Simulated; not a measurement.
# F4V2, PBE: a self-consistent calculation at fixed positions

Program: an electronic-structure code (development build), plane waves with its own PAW datasets. The cell is strained, with displaced atoms. It was generated, and needn't be a real material.

## Input

Lengths are in Å, energies in eV and positions fractional. Keys for the starting density, mixing and convergence are left out.

```yaml
crystal:
  lattice:
    - [4.761834, -0.014877, 0.008179]
    - [-0.014877, 4.763527, 0.009578]
    - [0.005509, 0.006451, 3.242629]
  atoms:
    - { symbol: F, position: [0.308342, 0.311151, 0.954389] }
    - { symbol: F, position: [0.219468, 0.774019, 0.456966] }
    - { symbol: F, position: [0.701922, 0.687261, 0.987404] }
    - { symbol: F, position: [0.784236, 0.15827, 0.461576] }
    - { symbol: V, position: [0.002451, 0.974476, 0.981384] }
    - { symbol: V, position: [0.4769, 0.488838, 0.515785] }
kpoints:
  mp_grid: { grid: [4, 4, 6], shift: [0.5, 0.5, 0.5] }
magnetization:
  spin_polarized: false
scf:
  occupations: { method: fermi_dirac }
  lower_state_search: "off"
hamiltonian:
  pseudopotentials: { kind: paw }
  xc: pbe
basis:
  ecutwfc: 420
```

## Result

- Free energy: -9058.3894 eV per cell, -1509.7316 eV per atom (its zero depends on the PAW datasets)
- Energy extrapolated to zero smearing: -9058.1787 eV per cell
- Valence electrons: 54
- k-points at the start of the run: 48
- Spin: not polarised

Electrons near each atom are the smooth valence density's integral over a sphere (radii in Å: F 0.96, V 1.40). The spheres may overlap, only waves up to 11 Å⁻¹ are summed, and the values aren't ionic charges.

| Atom | Electrons |
|---|---|
| F 1 | 6.78 |
| F 2 | 6.77 |
| F 3 | 6.74 |
| F 4 | 6.72 |
| V 5 | 12.23 |
| V 6 | 12.77 |

Long-wave Fourier components of the smooth valence density, as its integral over the cell times exp(-iG·r), in electrons:

| h k l | d, Å | Re | Im |
|---|---|---|---|
| 0 1 0 | 4.763 | -0.49 | 1.86 |
| 1 0 0 | 4.762 | -1.48 | -1.54 |
| 1 -1 0 | 3.378 | 19.8 | 0.88 |
| 1 1 0 | 3.357 | 20.1 | 5.71 |
| 0 0 1 | 3.243 | 0.09 | 1.07 |
| 0 1 1 | 2.686 | 9.18 | -0.23 |
| 1 0 1 | 2.684 | 11.0 | 0.25 |
| 1 0 -1 | 2.676 | 9.03 | 2.32 |
| 0 1 -1 | 2.675 | 6.79 | 2.71 |
| 0 2 0 | 2.382 | 0.51 | 0.22 |
| 2 0 0 | 2.381 | -2.26 | 2.49 |
| 1 -1 -1 | 2.340 | 15.8 | -8.90 |
| 1 -1 1 | 2.339 | 16.7 | 1.33 |
| 1 1 1 | 2.338 | -15.8 | -4.21 |

This state isn't known to be the ground state.
